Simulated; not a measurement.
# Mg16S15, PBEsol: a self-consistent calculation at fixed positions

Program: an electronic-structure code (development build), plane waves with its own PAW datasets. The cell is a crystal's, with a point defect. It was generated, and needn't be a real material.

## Input

Lengths are in Å, energies in eV and positions fractional. Keys for the starting density, mixing and convergence are left out.

```yaml
crystal:
  lattice:
    - [-5.2758519, 5.2758519, 5.2758519]
    - [5.2758519, -5.2758519, 5.2758519]
    - [5.2758519, 5.2758519, -5.2758519]
  atoms:
    - { symbol: Mg, position: [0.990489674, 0.990489674, 0.0], spin: 0.1667 }
    - { symbol: Mg, position: [0.990489674, 0.25, 0.740489674], spin: 0.1667 }
    - { symbol: Mg, position: [0.0, 0.5, 0.5] }
    - { symbol: Mg, position: [0.0, 0.75, 0.25] }
    - { symbol: Mg, position: [0.25, 0.990489674, 0.740489674], spin: 0.1667 }
    - { symbol: Mg, position: [0.25, 0.25, 0.5] }
    - { symbol: Mg, position: [0.25, 0.509510326, 0.259510326], spin: 0.1667 }
    - { symbol: Mg, position: [0.25, 0.75, 0.0] }
    - { symbol: Mg, position: [0.5, 0.0, 0.5] }
    - { symbol: Mg, position: [0.509510326, 0.25, 0.259510326], spin: 0.1667 }
    - { symbol: Mg, position: [0.509510326, 0.509510326, 0.0], spin: 0.1667 }
    - { symbol: Mg, position: [0.5, 0.75, 0.75] }
    - { symbol: Mg, position: [0.75, 0.0, 0.25] }
    - { symbol: Mg, position: [0.75, 0.25, 0.0] }
    - { symbol: Mg, position: [0.75, 0.5, 0.75] }
    - { symbol: Mg, position: [0.75, 0.75, 0.5] }
    - { symbol: S, position: [0.5, 0.5, 0.5] }
    - { symbol: S, position: [0.5, 0.75, 0.25] }
    - { symbol: S, position: [0.5, 0.0, 0.0] }
    - { symbol: S, position: [0.5, 0.25, 0.75] }
    - { symbol: S, position: [0.75, 0.5, 0.25] }
    - { symbol: S, position: [0.75, 0.75, 0.0] }
    - { symbol: S, position: [0.75, 0.0, 0.75] }
    - { symbol: S, position: [0.75, 0.25, 0.5] }
    - { symbol: S, position: [0.0, 0.5, 0.0] }
    - { symbol: S, position: [0.0, 0.75, 0.75] }
    - { symbol: S, position: [0.0, 0.0, 0.5] }
    - { symbol: S, position: [0.0, 0.25, 0.25] }
    - { symbol: S, position: [0.25, 0.5, 0.75] }
    - { symbol: S, position: [0.25, 0.75, 0.5] }
    - { symbol: S, position: [0.25, 0.0, 0.25] }
kpoints:
  mp_grid: { grid: [3, 3, 3], shift: [0.5, 0.5, 0.5] }
magnetization:
  spin_polarized: true
scf:
  occupations: { method: fermi_dirac, width: 0.059 }
hamiltonian:
  pseudopotentials: { kind: paw }
  xc: pbesol
basis:
  ecutwfc: 420
total_charge: 1
```

## Result

- Free energy: -43916.5383 eV per cell, -1416.6625 eV per atom (its zero depends on the PAW datasets)
- Energy extrapolated to zero smearing: -43916.5371 eV per cell
- Valence electrons: 249
- k-points at the start of the run: 4
- Spin: collinear

Electrons near each atom are the smooth valence density's integral over a sphere (radii in Å: Mg 1.40, S 1.32). The spheres may overlap, only waves up to 11 Å⁻¹ are summed, and the values aren't ionic charges. The spin moments are the program's own, from other spheres that don't overlap.

| Atom | Electrons | Spin moment, μB |
|---|---|---|
| Mg 1 | 8.88 | 0.01 |
| Mg 2 | 8.88 | 0.01 |
| Mg 3 | 8.92 | 0.00 |
| Mg 4 | 8.92 | 0.00 |
| Mg 5 | 8.88 | 0.01 |
| Mg 6 | 8.93 | 0.00 |
| Mg 7 | 8.88 | 0.01 |
| Mg 8 | 8.93 | 0.00 |
| Mg 9 | 8.92 | 0.00 |
| Mg 10 | 8.88 | 0.01 |
| Mg 11 | 8.88 | 0.01 |
| Mg 12 | 8.92 | 0.00 |
| Mg 13 | 8.92 | 0.00 |
| Mg 14 | 8.93 | 0.00 |
| Mg 15 | 8.92 | 0.00 |
| Mg 16 | 8.93 | 0.00 |
| S 17 | 5.39 | 0.01 |
| S 18 | 5.39 | 0.01 |
| S 19 | 5.39 | 0.01 |
| S 20 | 5.39 | 0.01 |
| S 21 | 5.39 | 0.01 |
| S 22 | 5.43 | 0.01 |
| S 23 | 5.39 | 0.01 |
| S 24 | 5.43 | 0.01 |
| S 25 | 5.39 | 0.01 |
| S 26 | 5.39 | 0.01 |
| S 27 | 5.39 | 0.01 |
| S 28 | 5.39 | 0.01 |
| S 29 | 5.39 | 0.01 |
| S 30 | 5.43 | 0.01 |
| S 31 | 5.39 | 0.01 |

Long-wave Fourier components of the smooth valence density, as its integral over the cell times exp(-iG·r), in electrons:

| h k l | d, Å | Re | Im |
|---|---|---|---|
| 0 0 1 | 7.461 | -7.56 | 0.00 |
| 0 1 0 | 7.461 | 0.00 | 7.56 |
| 0 1 -1 | 7.461 | 0.00 | 7.56 |
| 1 0 0 | 7.461 | 0.00 | 7.56 |
| 1 0 -1 | 7.461 | 0.00 | 7.56 |
| 1 -1 0 | 7.461 | -7.56 | 0.00 |
| 1 1 -1 | 5.276 | 4.67 | 0.00 |
| 1 -1 1 | 5.276 | -4.67 | 0.00 |
| 1 -1 -1 | 5.276 | -4.67 | 0.00 |
| 1 0 1 | 4.308 | 0.00 | 5.98 |
| 0 1 1 | 4.308 | 0.00 | 5.98 |
| 0 1 -2 | 4.308 | 0.00 | 5.98 |
| 0 2 -1 | 4.308 | 5.98 | 0.00 |
| 1 1 0 | 4.308 | 5.98 | 0.00 |

This state isn't known to be the ground state.
